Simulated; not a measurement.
# WC, PBE: a self-consistent calculation at fixed positions

Program: an electronic-structure code (development build), plane waves with its own PAW datasets. The cell is strained, with displaced atoms. It was generated, and needn't be a real material.

## Input

Lengths are in Å, energies in eV and positions fractional. Keys for the starting density, mixing and convergence are left out.

```yaml
crystal:
  lattice:
    - [2.940506, -0.006427, -0.01857]
    - [-1.475819, 2.547318, 0.015718]
    - [-0.018114, 0.007245, 2.842658]
  atoms:
    - { symbol: W, position: [0.998204, 0.008027, 0.98619] }
    - { symbol: C, position: [0.673233, 0.359419, 0.49601] }
kpoints:
  mp_grid: { grid: [7, 7, 6], shift: [0.0, 0.5, 0.0] }
magnetization:
  spin_polarized: false
scf:
  occupations: { method: fermi_dirac }
  lower_state_search: "off"
hamiltonian:
  pseudopotentials: { kind: paw }
  xc: pbe
basis:
  ecutwfc: 420
```

## Result

- Free energy: -10636.0332 eV per cell, -5318.0166 eV per atom (its zero depends on the PAW datasets)
- Energy extrapolated to zero smearing: -10636.0276 eV per cell
- Valence electrons: 18
- k-points at the start of the run: 148
- Spin: not polarised

Electrons near each atom are the smooth valence density's integral over a sphere (radii in Å: W 1.40, C 1.06). The spheres may overlap, only waves up to 11 Å⁻¹ are summed, and the values aren't ionic charges.

| Atom | Electrons |
|---|---|
| W 1 | 12.89 |
| C 2 | 4.05 |

Long-wave Fourier components of the smooth valence density, as its integral over the cell times exp(-iG·r), in electrons:

| h k l | d, Å | Re | Im |
|---|---|---|---|
| 0 0 1 | 2.842 | 4.59 | 0.55 |
| 1 -1 0 | 2.551 | 5.15 | -1.39 |
| 0 1 0 | 2.544 | 4.65 | -1.75 |
| 1 0 0 | 2.541 | 4.99 | 1.75 |
| 1 -1 -1 | 1.911 | 3.96 | 0.92 |
| 1 0 -1 | 1.902 | 3.94 | -1.24 |
| 0 1 1 | 1.900 | 4.12 | 0.97 |
| 0 1 -1 | 1.891 | 4.07 | 0.34 |
| 1 0 1 | 1.887 | 3.89 | -0.59 |
| 1 -1 1 | 1.886 | 3.74 | 1.48 |
| 1 -2 0 | 1.472 | 2.12 | 0.32 |
| 2 -1 0 | 1.470 | 2.16 | 0.16 |
| 1 1 0 | 1.466 | 2.11 | -0.16 |
| 0 0 2 | 1.421 | 1.85 | 0.27 |

This state isn't known to be the ground state.
